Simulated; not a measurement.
# Ta7Sb4Sm3, a composed functional: a self-consistent calculation at fixed positions

Program: an electronic-structure code (development build), plane waves with its own PAW datasets. The cell is a known structure type with other elements put in, at an estimated volume. It was generated, and needn't be a real material.

## Input

Lengths are in Å, energies in eV and positions fractional. Keys for the starting density, mixing and convergence are left out.

```yaml
crystal:
  lattice:
    - [0.0, 4.309027, 0.0]
    - [8.270488, -2.154514, 0.0]
    - [-1.753293, 2.154514, -8.117356]
  atoms:
    - { symbol: Ta, position: [0.01438, 0.70719, 0.67843] }
    - { symbol: Ta, position: [0.98562, 0.29281, 0.32157] }
    - { symbol: Sb, position: [0.17082, 0.31664, 0.975] }
    - { symbol: Sb, position: [0.82918, 0.68336, 0.025] }
    - { symbol: Ta, position: [0.37646, 0.59916, 0.84624] }
    - { symbol: Ta, position: [0.62354, 0.40084, 0.15376] }
    - { symbol: Sm, position: [0.17458, 0.66246, 0.3133] }
    - { symbol: Sm, position: [0.82542, 0.33754, 0.6867] }
    - { symbol: Ta, position: [0.5, 0.5, 0.5] }
    - { symbol: Sm, position: [0.5, 0.0, 0.0] }
    - { symbol: Sb, position: [0.36204, 0.13328, 0.4092] }
    - { symbol: Sb, position: [0.63796, 0.86672, 0.5908] }
    - { symbol: Ta, position: [0.16957, 0.06637, 0.72723] }
    - { symbol: Ta, position: [0.83043, 0.93363, 0.27277] }
kpoints:
  mp_grid: { grid: [5, 3, 3], shift: [0.0, 0.5, 0.5] }
magnetization:
  spin_polarized: false
scf:
  occupations: { method: fermi_dirac }
  lower_state_search: "off"
hamiltonian:
  pseudopotentials: { kind: paw }
  xc:
    exchange: { pbe: { weight: 1.0, kappa: 0.763, mu: 0.2039 } }
    correlation: lyp
basis:
  ecutwfc: 420
```

## Result

- Free energy: -119778.1234 eV per cell, -8555.5802 eV per atom (its zero depends on the PAW datasets)
- Energy extrapolated to zero smearing: -119777.1995 eV per cell
- Valence electrons: 199
- k-points at the start of the run: 23
- Spin: not polarised

Electrons near each atom are the smooth valence density's integral over a sphere (radii in Å: Ta 1.40, Sb 1.40, Sm 1.40). The spheres may overlap, only waves up to 11 Å⁻¹ are summed, and the values aren't ionic charges.

| Atom | Electrons |
|---|---|
| Ta 1 | 11.50 |
| Ta 2 | 11.50 |
| Sb 3 | 13.66 |
| Sb 4 | 13.66 |
| Ta 5 | 11.56 |
| Ta 6 | 11.56 |
| Sm 7 | 13.98 |
| Sm 8 | 13.98 |
| Ta 9 | 11.39 |
| Sm 10 | 13.80 |
| Sb 11 | 13.53 |
| Sb 12 | 13.53 |
| Ta 13 | 11.38 |
| Ta 14 | 11.38 |

Long-wave Fourier components of the smooth valence density, as its integral over the cell times exp(-iG·r), in electrons:

| h k l | d, Å | Re | Im |
|---|---|---|---|
| 0 0 1 | 8.117 | -4.68 | 0.00 |
| 0 1 0 | 8.084 | -9.05 | 0.00 |
| 0 1 -1 | 6.449 | 0.81 | 0.00 |
| 0 1 1 | 5.205 | -11.1 | 0.00 |
| 1 -1 1 | 4.087 | 0.08 | 0.00 |
| 1 0 0 | 4.087 | 0.08 | 0.00 |
| 0 0 2 | 4.059 | 0.08 | 0.00 |
| 0 2 0 | 4.042 | -4.71 | 0.00 |
| 1 0 1 | 3.981 | 2.67 | 0.00 |
| 1 -1 0 | 3.981 | 2.67 | 0.00 |
| 0 1 -2 | 3.980 | -8.42 | 0.00 |
| 0 2 -1 | 3.968 | -0.57 | 0.00 |
| 1 -1 2 | 3.390 | -1.18 | 0.00 |
| 1 0 -1 | 3.390 | -1.18 | 0.00 |

This state isn't known to be the ground state.
